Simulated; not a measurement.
# CsP, PBE: a self-consistent calculation at fixed positions

Program: an electronic-structure code (development build), plane waves with its own PAW datasets. The system is an isolated atom, molecule or cluster in a periodic box.

## Input

Lengths are in Å, energies in eV and positions fractional. Keys for the starting density, mixing and convergence are left out.

```yaml
crystal:
  lattice:
    - [11.88886, 0.0, 0.0]
    - [0.0, 11.090777, 0.0]
    - [0.0, 0.0, 8.692618]
  atoms:
    - { symbol: Cs, position: [0.388211, 0.334672, 0.780348] }
    - { symbol: P, position: [0.576884, 0.075209, 0.951045] }
kpoints:
  mp_grid: { grid: [1, 1, 1], shift: [0.0, 0.0, 0.0] }
magnetization:
  spin_polarized: false
scf:
  occupations: { method: fermi_dirac }
  lower_state_search: "off"
hamiltonian:
  pseudopotentials: { kind: paw }
  xc: pbe
basis:
  ecutwfc: 420
```

## Result

- Free energy: -6422.9573 eV per cell, -3211.4787 eV per atom (its zero depends on the PAW datasets)
- Energy extrapolated to zero smearing: -6422.7772 eV per cell
- Valence electrons: 14
- k-points at the start of the run: 1
- Spin: not polarised

Electrons near each atom are the smooth valence density's integral over a sphere (radii in Å: Cs 1.40, P 1.39). The spheres may overlap, only waves up to 11 Å⁻¹ are summed, and the values aren't ionic charges.

| Atom | Electrons |
|---|---|
| Cs 1 | 6.66 |
| P 2 | 3.86 |

Long-wave Fourier components of the smooth valence density, as its integral over the cell times exp(-iG·r), in electrons:

| h k l | d, Å | Re | Im |
|---|---|---|---|
| 1 0 0 | 11.889 | -10.6 | -2.63 |
| 0 1 0 | 11.091 | 0.68 | -9.02 |
| 0 0 1 | 8.693 | 6.03 | 8.69 |
| 1 1 0 | 8.110 | -3.96 | 11.0 |
| 1 -1 0 | 8.110 | 2.04 | -2.43 |
| 1 0 1 | 7.017 | -1.06 | -5.26 |
| 1 0 -1 | 7.017 | -8.53 | 7.48 |
| 0 1 1 | 6.842 | 9.47 | -5.26 |
| 0 1 -1 | 6.842 | -3.30 | -0.89 |
| 2 0 0 | 5.944 | 3.40 | 3.02 |
| 1 1 1 | 5.930 | -9.66 | 2.58 |
| 1 1 -1 | 5.930 | 4.77 | 6.15 |
| 1 -1 1 | 5.930 | -0.64 | 4.16 |
| 1 -1 -1 | 5.930 | -4.79 | -5.11 |

This state isn't known to be the ground state.
